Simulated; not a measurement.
# Ag3Y2FIn3, r2SCANh: a self-consistent calculation at fixed positions

Program: an electronic-structure code (development build), plane waves with its own PAW datasets. The cell is a crystal's, with a point defect. It was generated, and needn't be a real material.

## Input

Lengths are in Å, energies in eV and positions fractional. Keys for the starting density, mixing and convergence are left out.

```yaml
crystal:
  lattice:
    - [3.768044, 6.496534, 0.001051]
    - [-3.7576, 6.490505, 0.007595]
    - [-0.003324, 0.002536, 3.811968]
  atoms:
    - { symbol: Ag, position: [0.329093, 0.329006, 0.003805] }
    - { symbol: Ag, position: [0.670953, 0.673582, 0.998619] }
    - { symbol: "Y", position: [0.597589, 0.407807, 0.497245] }
    - { symbol: "Y", position: [0.425195, 0.000356, 0.489365] }
    - { symbol: F, position: [0.990338, 0.588163, 0.48961] }
    - { symbol: Ag, position: [0.997501, 0.005284, 0.493281] }
    - { symbol: In, position: [0.248904, 0.747495, 0.015078] }
    - { symbol: In, position: [0.744418, 0.00378, 0.984437] }
    - { symbol: In, position: [0.008248, 0.240332, 0.000307] }
kpoints:
  mp_grid: { grid: [2, 2, 3], shift: [0, 0, 0] }
magnetization:
  spin_polarized: false
scf:
  occupations: { method: fermi_dirac }
hamiltonian:
  pseudopotentials: { kind: paw }
  xc: r2scanh
basis:
  ecutwfc: 500
```

## Result

The hybrid ran on the mesh above. Its free energy and density were then corrected to a 3×3×5 mesh, by adding the change that an r2SCAN run showed between the two meshes.

- Free energy: -48175.6939 eV per cell, -5352.8549 eV per atom (its zero depends on the PAW datasets)
- Valence electrons: 125
- k-points at the start of the run: 8
- Spin: not polarised

Electrons near each atom are the smooth valence density's integral over a sphere (radii in Å: Ag 1.40, Y 1.40, F 0.96, In 1.40). The spheres may overlap, only waves up to 11 Å⁻¹ are summed, and the values aren't ionic charges.

| Atom | Electrons |
|---|---|
| Ag 1 | 18.20 |
| Ag 2 | 18.19 |
| Y 3 | 8.85 |
| Y 4 | 8.89 |
| F 5 | 6.62 |
| Ag 6 | 18.44 |
| In 7 | 11.56 |
| In 8 | 11.64 |
| In 9 | 11.61 |

Long-wave Fourier components of the smooth valence density, as its integral over the cell times exp(-iG·r), in electrons:

| h k l | d, Å | Re | Im |
|---|---|---|---|
| 1 0 0 | 6.516 | 3.11 | 1.19 |
| 0 1 0 | 6.507 | 8.63 | -2.11 |
| 1 1 0 | 6.494 | 4.47 | -1.06 |
| 0 0 1 | 3.812 | 22.5 | -1.79 |
| 1 -1 0 | 3.763 | 26.4 | 6.38 |
| 2 1 0 | 3.755 | 27.2 | -6.87 |
| 1 2 0 | 3.750 | 25.6 | 4.43 |
| 0 1 1 | 3.292 | -13.0 | 0.71 |
| 1 0 -1 | 3.292 | -12.6 | -1.22 |
| 1 1 1 | 3.289 | -16.2 | -0.27 |
| 1 0 1 | 3.289 | -16.7 | -2.15 |
| 0 1 -1 | 3.286 | -14.1 | -0.01 |
| 1 1 -1 | 3.285 | -15.3 | 1.08 |
| 2 0 0 | 3.258 | 1.80 | -1.16 |

This state isn't known to be the ground state.
